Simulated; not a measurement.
# Yb2Os4Si4, PBE: a self-consistent calculation at fixed positions

Program: an electronic-structure code (development build), plane waves with its own PAW datasets. The cell matches entry 1538237 of the Crystallography Open Database, at 1.014 times its volume per atom.

## Input

Lengths are in Å, energies in eV and positions fractional. Keys for the starting density, mixing and convergence are left out.

```yaml
crystal:
  lattice:
    - [0.0, 4.13515065, 0.0]
    - [2.06757532, -2.06757532, 4.83124221]
    - [-4.13515065, 0.0, 9.66248443]
  atoms:
    - { symbol: Yb, position: [0.0, 0.0, 0.0] }
    - { symbol: Yb, position: [0.5, 0.0, 0.5] }
    - { symbol: Os, position: [0.125, 0.25, 0.625] }
    - { symbol: Os, position: [0.625, 0.25, 0.125] }
    - { symbol: Os, position: [0.375, 0.75, 0.875] }
    - { symbol: Os, position: [0.875, 0.75, 0.375] }
    - { symbol: Si, position: [0.1875, 0.375, 0.1875] }
    - { symbol: Si, position: [0.6875, 0.375, 0.6875] }
    - { symbol: Si, position: [0.3125, 0.625, 0.3125] }
    - { symbol: Si, position: [0.8125, 0.625, 0.8125] }
kpoints:
  mp_grid: { grid: [5, 5, 3], shift: [0.0, 0.5, 0.5] }
magnetization:
  spin_polarized: true
scf:
  occupations: { method: fermi_dirac }
hamiltonian:
  pseudopotentials: { kind: paw }
  xc: pbe
basis:
  ecutwfc: 420
```

## Result

- Free energy: -75677.4376 eV per cell, -7567.7438 eV per atom (its zero depends on the PAW datasets)
- Energy extrapolated to zero smearing: -75677.2476 eV per cell
- Valence electrons: 128
- k-points at the start of the run: 24
- Spin: collinear, with every site's spin moment under 0.01 μB

Electrons near each atom are the smooth valence density's integral over a sphere (radii in Å: Yb 1.40, Os 1.40, Si 1.40). The spheres may overlap, only waves up to 11 Å⁻¹ are summed, and the values aren't ionic charges.

| Atom | Electrons |
|---|---|
| Yb 1 | 22.06 |
| Yb 2 | 22.06 |
| Os 3 | 15.15 |
| Os 4 | 15.15 |
| Os 5 | 15.15 |
| Os 6 | 15.15 |
| Si 7 | 4.15 |
| Si 8 | 4.15 |
| Si 9 | 4.15 |
| Si 10 | 4.15 |

Long-wave Fourier components of the smooth valence density, as its integral over the cell times exp(-iG·r), in electrons:

| h k l | d, Å | Re | Im |
|---|---|---|---|
| 0 1 2 | 4.831 | -10.6 | 0.00 |
| 1 0 1 | 3.802 | 31.9 | 0.00 |
| 1 -1 -1 | 3.802 | 31.9 | 0.00 |
| 0 0 2 | 3.802 | 31.9 | 0.00 |
| 0 1 0 | 3.802 | 31.9 | 0.00 |
| 1 0 -1 | 2.924 | 0.95 | 0.00 |
| 1 -1 1 | 2.924 | 0.95 | 0.00 |
| 0 1 4 | 2.541 | 31.1 | 0.00 |
| 1 -2 -3 | 2.541 | 31.1 | 0.00 |
| 1 1 3 | 2.541 | 31.1 | 0.00 |
| 0 2 2 | 2.541 | 31.1 | 0.00 |
| 1 0 3 | 2.502 | 58.2 | 0.00 |
| 1 -1 -3 | 2.502 | 58.2 | 0.00 |
| 1 1 1 | 2.502 | 58.2 | 0.00 |

This state isn't known to be the ground state.
